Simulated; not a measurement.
# O2Nd2F2, PBE +U: a self-consistent calculation at fixed positions

Program: an electronic-structure code (development build), plane waves with its own PAW datasets. The cell matches entry 1531113 of the Crystallography Open Database, at 1.045 times its volume per atom.

## Input

Lengths are in Å, energies in eV and positions fractional. Keys for the starting density, mixing and convergence are left out.

```yaml
crystal:
  lattice:
    - [2.00419627, 1.15712024, 6.63922232]
    - [-2.00419627, 1.15712024, 6.63922232]
    - [0.0, -2.31424049, 6.63922232]
  atoms:
    - { symbol: O, position: [0.1218, 0.1218, 0.1218], spin: 0.0 }
    - { symbol: O, position: [0.8782, 0.8782, 0.8782], spin: 0.0 }
    - { symbol: Nd, position: [0.2424, 0.2424, 0.2424], spin: 3.0 }
    - { symbol: Nd, position: [0.7576, 0.7576, 0.7576], spin: -3.0 }
    - { symbol: F, position: [0.3701, 0.3701, 0.3701], spin: 0.0 }
    - { symbol: F, position: [0.6299, 0.6299, 0.6299], spin: 0.0 }
kpoints:
  mp_grid: { grid: [5, 5, 5], shift: [0.0, 0.0, 0.0] }
magnetization:
  spin_polarized: true
scf:
  occupations: { method: tetrahedron }
hamiltonian:
  pseudopotentials: { kind: paw }
  xc: pbe
  hubbard:
    projectors: all-electron-ortho-atomic
    sites: [{ species: Nd, l: f, u_eff: 6.01 }]
basis:
  ecutwfc: 420
```

## Result

- Free energy: -17424.1557 eV per cell, -2904.0259 eV per atom (its zero depends on the PAW datasets)
- Valence electrons: 54
- k-points at the start of the run: 63 (the crystal's symmetry wasn't imposed)
- Spin: collinear
- Total spin moment of the cell: about 0.0 μB

Electrons near each atom are the smooth valence density's integral over a sphere (radii in Å: O 0.95, Nd 1.40, F 0.96). The spheres may overlap, only waves up to 11 Å⁻¹ are summed, and the values aren't ionic charges. The spin moments are the program's own, from other spheres that don't overlap.

| Atom | Electrons | Spin moment, μB |
|---|---|---|
| O 1 | 5.69 | 0.01 |
| O 2 | 5.69 | -0.01 |
| Nd 3 | 11.43 | 2.90 |
| Nd 4 | 11.43 | -2.90 |
| F 5 | 6.73 | 0.00 |
| F 6 | 6.73 | 0.00 |

Long-wave Fourier components of the smooth valence density, as its integral over the cell times exp(-iG·r), in electrons:

| h k l | d, Å | Re | Im |
|---|---|---|---|
| 1 1 1 | 6.639 | -0.67 | 0.00 |
| 1 0 0 | 3.420 | -0.12 | 0.00 |
| 0 1 0 | 3.420 | -0.12 | 0.00 |
| 0 0 1 | 3.420 | -0.12 | 0.00 |
| 2 2 2 | 3.320 | -13.2 | 0.00 |
| 1 0 1 | 3.278 | -14.8 | 0.00 |
| 0 1 1 | 3.278 | -14.8 | 0.00 |
| 1 1 0 | 3.278 | -14.8 | 0.00 |
| 2 1 1 | 2.848 | -7.52 | 0.00 |
| 1 2 1 | 2.848 | -7.52 | 0.00 |
| 1 1 2 | 2.848 | -7.52 | 0.00 |
| 2 1 2 | 2.617 | 2.16 | 0.00 |
| 1 2 2 | 2.617 | 2.16 | 0.00 |
| 2 2 1 | 2.617 | 2.16 | 0.00 |

This state isn't known to be the ground state. An open f shell has many self-consistent states, and a run often ends in a higher one.
